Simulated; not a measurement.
# Ga3Sc, a composed functional: a self-consistent calculation at fixed positions

Program: an electronic-structure code (development build), plane waves with its own PAW datasets. The cell is a known structure type with other elements put in, at an estimated volume. It was generated, and needn't be a real material.

## Input

Lengths are in Å, energies in eV and positions fractional. Keys for the starting density, mixing and convergence are left out.

```yaml
crystal:
  lattice:
    - [4.1417, 0.0, 0.0]
    - [0.0, 4.1417, 0.0]
    - [0.0, 0.0, 4.1417]
  atoms:
    - { symbol: Ga, position: [0.0, 0.5, 0.5] }
    - { symbol: Ga, position: [0.5, 0.0, 0.5] }
    - { symbol: Ga, position: [0.5, 0.5, 0.0] }
    - { symbol: Sc, position: [0.0, 0.0, 0.0] }
kpoints:
  mp_grid: { grid: [4, 4, 4], shift: [0.0, 0.0, 0.0] }
magnetization:
  spin_polarized: false
scf:
  occupations: { method: fermi_dirac }
  lower_state_search: "off"
hamiltonian:
  pseudopotentials: { kind: paw }
  xc: { exchange: pbe, correlation: none }
basis:
  ecutwfc: 420
```

## Result

- Free energy: -13339.0242 eV per cell, -3334.7561 eV per atom (its zero depends on the PAW datasets)
- Energy extrapolated to zero smearing: -13338.9928 eV per cell
- Valence electrons: 50
- k-points at the start of the run: 10
- Spin: not polarised

Electrons near each atom are the smooth valence density's integral over a sphere (radii in Å: Ga 1.40, Sc 1.40). The spheres may overlap, only waves up to 11 Å⁻¹ are summed, and the values aren't ionic charges.

| Atom | Electrons |
|---|---|
| Ga 1 | 12.07 |
| Ga 2 | 12.07 |
| Ga 3 | 12.07 |
| Sc 4 | 9.67 |

Long-wave Fourier components of the smooth valence density, as its integral over the cell times exp(-iG·r), in electrons:

| h k l | d, Å | Re | Im |
|---|---|---|---|
| 0 0 1 | 4.142 | -2.56 | 0.00 |
| 0 1 0 | 4.142 | -2.56 | 0.00 |
| 1 0 0 | 4.142 | -2.56 | 0.00 |
| 0 1 1 | 2.929 | -2.84 | 0.00 |
| 0 1 -1 | 2.929 | -2.84 | 0.00 |
| 1 0 1 | 2.929 | -2.84 | 0.00 |
| 1 0 -1 | 2.929 | -2.84 | 0.00 |
| 1 1 0 | 2.929 | -2.84 | 0.00 |
| 1 -1 0 | 2.929 | -2.84 | 0.00 |
| 1 1 1 | 2.391 | 28.7 | 0.00 |
| 1 1 -1 | 2.391 | 28.7 | 0.00 |
| 1 -1 1 | 2.391 | 28.7 | 0.00 |
| 1 -1 -1 | 2.391 | 28.7 | 0.00 |
| 0 0 2 | 2.071 | 25.5 | 0.00 |

This state isn't known to be the ground state.
